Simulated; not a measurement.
# PrSi2Mn2, r2SCAN: a self-consistent calculation at fixed positions

Program: an electronic-structure code (development build), plane waves with its own PAW datasets. The cell is a known structure type with other elements put in, at an estimated volume. It was generated, and needn't be a real material.

## Input

Lengths are in Å, energies in eV and positions fractional. Keys for the starting density, mixing and convergence are left out.

```yaml
crystal:
  lattice:
    - [0.0, 4.015038, 0.0]
    - [4.015038, 0.0, 0.0]
    - [2.007519, 2.007519, -5.353384]
  atoms:
    - { symbol: Pr, position: [0.0, 0.0, 0.0] }
    - { symbol: Si, position: [0.372, 0.372, 0.256] }
    - { symbol: Si, position: [0.628, 0.628, 0.744] }
    - { symbol: Mn, position: [0.75, 0.25, 0.5] }
    - { symbol: Mn, position: [0.25, 0.75, 0.5] }
kpoints:
  mp_grid: { grid: [5, 5, 4], shift: [0.0, 0.0, 0.0] }
magnetization:
  spin_polarized: false
scf:
  occupations: { method: gaussian, width: 0.0184 }
  lower_state_search: standard
hamiltonian:
  pseudopotentials: { kind: paw }
  xc: r2scan
basis:
  ecutwfc: 500
```

## Result

- Free energy: -16034.5650 eV per cell, -3206.9130 eV per atom (its zero depends on the PAW datasets)
- Energy extrapolated to zero smearing: -16034.5636 eV per cell
- Valence electrons: 51
- k-points at the start of the run: 33
- Spin: not polarised

Electrons near each atom are the smooth valence density's integral over a sphere (radii in Å: Pr 1.40, Si 1.40, Mn 1.40). The spheres may overlap, only waves up to 11 Å⁻¹ are summed, and the values aren't ionic charges.

| Atom | Electrons |
|---|---|
| Pr 1 | 10.36 |
| Si 2 | 3.65 |
| Si 3 | 3.65 |
| Mn 4 | 14.72 |
| Mn 5 | 14.72 |

Long-wave Fourier components of the smooth valence density, as its integral over the cell times exp(-iG·r), in electrons:

| h k l | d, Å | Re | Im |
|---|---|---|---|
| 0 0 1 | 5.353 | -17.2 | 0.00 |
| 0 1 0 | 3.759 | 4.83 | 0.00 |
| 0 1 1 | 3.759 | 4.83 | 0.00 |
| 1 0 0 | 3.759 | 4.83 | 0.00 |
| 1 0 1 | 3.759 | 4.83 | 0.00 |
| 1 1 1 | 2.839 | -13.2 | 0.00 |
| 1 -1 0 | 2.839 | -13.2 | 0.00 |
| 0 0 2 | 2.677 | 22.2 | 0.00 |
| 0 1 2 | 2.667 | 5.68 | 0.00 |
| 0 1 -1 | 2.667 | 5.68 | 0.00 |
| 1 0 2 | 2.667 | 5.68 | 0.00 |
| 1 0 -1 | 2.667 | 5.68 | 0.00 |
| 1 1 0 | 2.508 | 22.3 | 0.00 |
| 1 1 2 | 2.508 | 22.3 | 0.00 |

This state isn't known to be the ground state.
